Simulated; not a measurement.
# Be9O9, PBE +U: a self-consistent calculation at fixed positions

Program: an electronic-structure code (development build), plane waves with its own PAW datasets. The cell is a slab in vacuum. It was generated, and needn't be a real material.

## Input

Lengths are in Å, energies in eV and positions fractional. Keys for the starting density, mixing and convergence are left out.

```yaml
crystal:
  lattice:
    - [7.96453782, 0.0, 0.0]
    - [-3.98226891, 6.89749208, 0.0]
    - [0.0, 0.0, 12.0]
  atoms:
    - { symbol: Be, position: [0.017367982, 0.008683991, 0.5] }
    - { symbol: Be, position: [0.0, 0.333333333, 0.5] }
    - { symbol: Be, position: [0.0, 0.666666667, 0.5] }
    - { symbol: Be, position: [0.333333333, 0.0, 0.5] }
    - { symbol: Be, position: [0.333333333, 0.333333333, 0.5] }
    - { symbol: Be, position: [0.333333333, 0.666666667, 0.5] }
    - { symbol: Be, position: [0.657982676, 0.008683991, 0.5] }
    - { symbol: Be, position: [0.666666667, 0.333333333, 0.5] }
    - { symbol: Be, position: [0.657982676, 0.649298685, 0.5] }
    - { symbol: O, position: [0.111111111, 0.222222222, 0.5] }
    - { symbol: O, position: [0.111111111, 0.555555556, 0.5] }
    - { symbol: O, position: [0.111111111, 0.888888889, 0.5] }
    - { symbol: O, position: [0.444444444, 0.222222222, 0.5] }
    - { symbol: O, position: [0.444444444, 0.555555556, 0.5] }
    - { symbol: O, position: [0.444444444, 0.888888889, 0.5] }
    - { symbol: O, position: [0.777777778, 0.222222222, 0.5] }
    - { symbol: O, position: [0.777777778, 0.555555556, 0.5] }
    - { symbol: O, position: [0.777777778, 0.888888889, 0.5], spin: 1.0 }
kpoints:
  mp_grid: { grid: [3, 3, 1], shift: [0.0, 0.0, 0.0] }
magnetization:
  spin_polarized: true
scf:
  occupations: { method: fermi_dirac }
hamiltonian:
  pseudopotentials: { kind: paw }
  xc: pbe
  hubbard:
    projectors: all-electron-ortho-atomic
    sites: [{ species: O, l: p, u_eff: 8.02 }]
basis:
  ecutwfc: 420
total_charge: 1
```

## Result

- Free energy: -5949.0768 eV per cell, -330.5043 eV per atom (its zero depends on the PAW datasets)
- Energy extrapolated to zero smearing: -5949.0768 eV per cell
- Valence electrons: 71
- k-points at the start of the run: 5 (the crystal's symmetry wasn't imposed)
- Spin: collinear
- Total spin moment of the cell: about 1.0 μB

Electrons near each atom are the smooth valence density's integral over a sphere (radii in Å: Be 1.31, O 0.95). The spheres may overlap, only waves up to 11 Å⁻¹ are summed, and the values aren't ionic charges. The spin moments are the program's own, from other spheres that don't overlap.

| Atom | Electrons | Spin moment, μB |
|---|---|---|
| Be 1 | 4.87 | 0.00 |
| Be 2 | 4.80 | 0.00 |
| Be 3 | 4.80 | 0.00 |
| Be 4 | 4.81 | 0.00 |
| Be 5 | 4.81 | 0.00 |
| Be 6 | 4.80 | 0.00 |
| Be 7 | 4.87 | 0.00 |
| Be 8 | 4.81 | 0.00 |
| Be 9 | 4.87 | 0.00 |
| O 10 | 6.03 | 0.00 |
| O 11 | 6.01 | 0.00 |
| O 12 | 6.03 | 0.00 |
| O 13 | 6.01 | 0.00 |
| O 14 | 6.03 | 0.00 |
| O 15 | 6.03 | 0.00 |
| O 16 | 6.03 | 0.00 |
| O 17 | 6.03 | 0.00 |
| O 18 | 5.59 | 0.68 |

Long-wave Fourier components of the smooth valence density, as its integral over the cell times exp(-iG·r), in electrons:

| h k l | d, Å | Re | Im |
|---|---|---|---|
| 0 0 1 | 12.000 | -69.0 | 0.00 |
| 1 0 0 | 6.897 | -0.20 | -0.67 |
| 1 -1 0 | 6.897 | -0.48 | -0.51 |
| 0 1 0 | 6.897 | -0.48 | -0.51 |
| 0 0 2 | 6.000 | 63.4 | 0.00 |
| 1 0 1 | 5.980 | 0.19 | 0.62 |
| 1 0 -1 | 5.980 | 0.19 | 0.62 |
| 1 -1 1 | 5.980 | 0.44 | 0.47 |
| 1 -1 -1 | 5.980 | 0.44 | 0.47 |
| 0 1 1 | 5.980 | 0.44 | 0.47 |
| 0 1 -1 | 5.980 | 0.44 | 0.47 |
| 1 0 2 | 4.527 | -0.15 | -0.47 |
| 1 0 -2 | 4.527 | -0.15 | -0.47 |
| 1 -1 2 | 4.527 | -0.33 | -0.37 |

This state isn't known to be the ground state.
